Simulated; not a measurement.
# Sn4Pr2Ni4, r2SCAN: a self-consistent calculation at fixed positions

Program: an electronic-structure code (development build), plane waves with its own PAW datasets. The cell is strained, with displaced atoms. It was generated, and needn't be a real material.

## Input

Lengths are in Å, energies in eV and positions fractional. Keys for the starting density, mixing and convergence are left out.

```yaml
crystal:
  lattice:
    - [-2.254293, 6.823855, 5.073783]
    - [4.448974, -0.03765, 0.023321]
    - [2.178992, 2.172861, -4.973235]
  atoms:
    - { symbol: Sn, position: [0.192714, 0.321067, 0.468027], spin: 0.0 }
    - { symbol: Sn, position: [0.678313, 0.354518, 0.902741], spin: 0.0 }
    - { symbol: Sn, position: [0.306026, 0.614869, 0.067798], spin: 0.0 }
    - { symbol: Sn, position: [0.82107, 0.650653, 0.57161], spin: 0.0 }
    - { symbol: Pr, position: [0.001414, 0.041845, 0.025858], spin: 2.0 }
    - { symbol: Pr, position: [0.514204, 0.098543, 0.488661], spin: -2.0 }
    - { symbol: Ni, position: [0.379183, 0.294366, 0.875642], spin: 2.0 }
    - { symbol: Ni, position: [0.861972, 0.226788, 0.366957], spin: -2.0 }
    - { symbol: Ni, position: [0.136498, 0.808706, 0.629302], spin: 2.0 }
    - { symbol: Ni, position: [0.613306, 0.697034, 0.100633], spin: -2.0 }
kpoints:
  mp_grid: { grid: [2, 5, 4], shift: [0.5, 0.5, 0.0] }
magnetization:
  spin_polarized: true
scf:
  occupations: { method: fermi_dirac }
hamiltonian:
  pseudopotentials: { kind: paw }
  xc: r2scan
basis:
  ecutwfc: 500
```

## Result

- Free energy: -61434.5779 eV per cell, -6143.4578 eV per atom (its zero depends on the PAW datasets)
- Energy extrapolated to zero smearing: -61434.4247 eV per cell
- Valence electrons: 154
- k-points at the start of the run: 20
- Spin: collinear
- Total spin moment of the cell: about 0.1 μB

Electrons near each atom are the smooth valence density's integral over a sphere (radii in Å: Sn 1.40, Pr 1.40, Ni 1.38). The spheres may overlap, only waves up to 11 Å⁻¹ are summed, and the values aren't ionic charges. The spin moments are the program's own, from other spheres that don't overlap.

| Atom | Electrons | Spin moment, μB |
|---|---|---|
| Sn 1 | 12.80 | 0.00 |
| Sn 2 | 12.73 | 0.00 |
| Sn 3 | 12.61 | 0.00 |
| Sn 4 | 12.63 | 0.00 |
| Pr 5 | 10.40 | 2.22 |
| Pr 6 | 10.47 | -2.15 |
| Ni 7 | 17.77 | 0.04 |
| Ni 8 | 17.64 | -0.02 |
| Ni 9 | 17.97 | -0.02 |
| Ni 10 | 17.63 | 0.05 |

Long-wave Fourier components of the smooth valence density, as its integral over the cell times exp(-iG·r), in electrons:

| h k l | d, Å | Re | Im |
|---|---|---|---|
| 1 0 0 | 8.276 | -3.05 | -0.52 |
| 0 0 1 | 5.304 | 0.75 | 3.92 |
| 1 0 -1 | 5.009 | -45.5 | 1.56 |
| 2 0 0 | 4.138 | -14.1 | -1.67 |
| 0 1 0 | 4.082 | -11.6 | -10.1 |
| 1 0 1 | 4.068 | -14.0 | -1.87 |
| 1 -1 -1 | 4.049 | -15.1 | 7.67 |
| 1 -1 0 | 3.936 | 13.5 | -5.27 |
| 0 1 1 | 3.871 | -14.9 | 3.69 |
| 2 0 -1 | 3.692 | 1.72 | 2.83 |
| 2 -1 -1 | 3.441 | -8.11 | 2.89 |
| 1 1 0 | 3.436 | 14.2 | 0.84 |
| 2 -1 0 | 3.190 | -10.3 | -2.75 |
| 1 1 1 | 3.136 | -8.09 | -4.12 |

This state isn't known to be the ground state. An open f shell has many self-consistent states, and a run often ends in a higher one.
